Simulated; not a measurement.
# Cu2Ca3Zn2P4, PBE: a self-consistent calculation at fixed positions

Program: an electronic-structure code (development build), plane waves with its own PAW datasets. The cell is strained, with displaced atoms. It was generated, and needn't be a real material.

## Input

Lengths are in Å, energies in eV and positions fractional. Keys for the starting density, mixing and convergence are left out.

```yaml
crystal:
  lattice:
    - [4.029092, -0.005662, -0.004678]
    - [-2.019449, 3.496973, 0.007057]
    - [-0.016936, 0.019721, 14.51298]
  atoms:
    - { symbol: Cu, position: [0.351618, 0.683749, 0.127581] }
    - { symbol: Cu, position: [0.681805, 0.34726, 0.865783] }
    - { symbol: Ca, position: [0.99065, 0.991956, 0.988166] }
    - { symbol: Zn, position: [0.326111, 0.664385, 0.552229] }
    - { symbol: Zn, position: [0.691005, 0.286257, 0.437475] }
    - { symbol: P, position: [0.364346, 0.696807, 0.871936] }
    - { symbol: P, position: [0.633841, 0.341437, 0.133243] }
    - { symbol: Ca, position: [0.979218, 0.969992, 0.269942] }
    - { symbol: Ca, position: [0.010447, 0.999976, 0.7385] }
    - { symbol: P, position: [0.333553, 0.694859, 0.377552] }
    - { symbol: P, position: [0.664378, 0.34402, 0.616133] }
kpoints:
  mp_grid: { grid: [5, 5, 2], shift: [0.0, 0.0, 0.0] }
magnetization:
  spin_polarized: false
scf:
  occupations: { method: fermi_dirac }
  lower_state_search: "off"
hamiltonian:
  pseudopotentials: { kind: paw }
  xc: pbe
basis:
  ecutwfc: 420
```

## Result

- Free energy: -28369.7494 eV per cell, -2579.0681 eV per atom (its zero depends on the PAW datasets)
- Energy extrapolated to zero smearing: -28369.7297 eV per cell
- Valence electrons: 112
- k-points at the start of the run: 26
- Spin: not polarised

Electrons near each atom are the smooth valence density's integral over a sphere (radii in Å: Cu 1.40, Ca 1.40, Zn 1.40, P 1.39). The spheres may overlap, only waves up to 11 Å⁻¹ are summed, and the values aren't ionic charges.

| Atom | Electrons |
|---|---|
| Cu 1 | 18.80 |
| Cu 2 | 18.84 |
| Ca 3 | 8.55 |
| Zn 4 | 11.28 |
| Zn 5 | 11.35 |
| P 6 | 4.78 |
| P 7 | 4.70 |
| Ca 8 | 8.54 |
| Ca 9 | 8.50 |
| P 10 | 4.71 |
| P 11 | 4.58 |

Long-wave Fourier components of the smooth valence density, as its integral over the cell times exp(-iG·r), in electrons:

| h k l | d, Å | Re | Im |
|---|---|---|---|
| 0 0 1 | 14.513 | 10.8 | 0.33 |
| 0 0 2 | 7.256 | 5.51 | 3.16 |
| 0 0 3 | 4.838 | -25.2 | -0.70 |
| 0 0 4 | 3.628 | -20.7 | -1.74 |
| 1 -1 0 | 3.495 | -13.3 | 1.40 |
| 0 1 0 | 3.494 | -7.30 | 2.55 |
| 1 0 0 | 3.486 | -9.99 | 2.79 |
| 1 -1 -1 | 3.400 | -8.15 | -3.15 |
| 0 1 1 | 3.399 | 15.7 | 0.27 |
| 1 -1 1 | 3.395 | 21.1 | -0.32 |
| 0 1 -1 | 3.395 | -13.4 | 4.57 |
| 1 0 -1 | 3.390 | 13.4 | -1.58 |
| 1 0 1 | 3.389 | -11.6 | 3.06 |
| 1 -1 -2 | 3.153 | -39.7 | 6.08 |

This state isn't known to be the ground state.
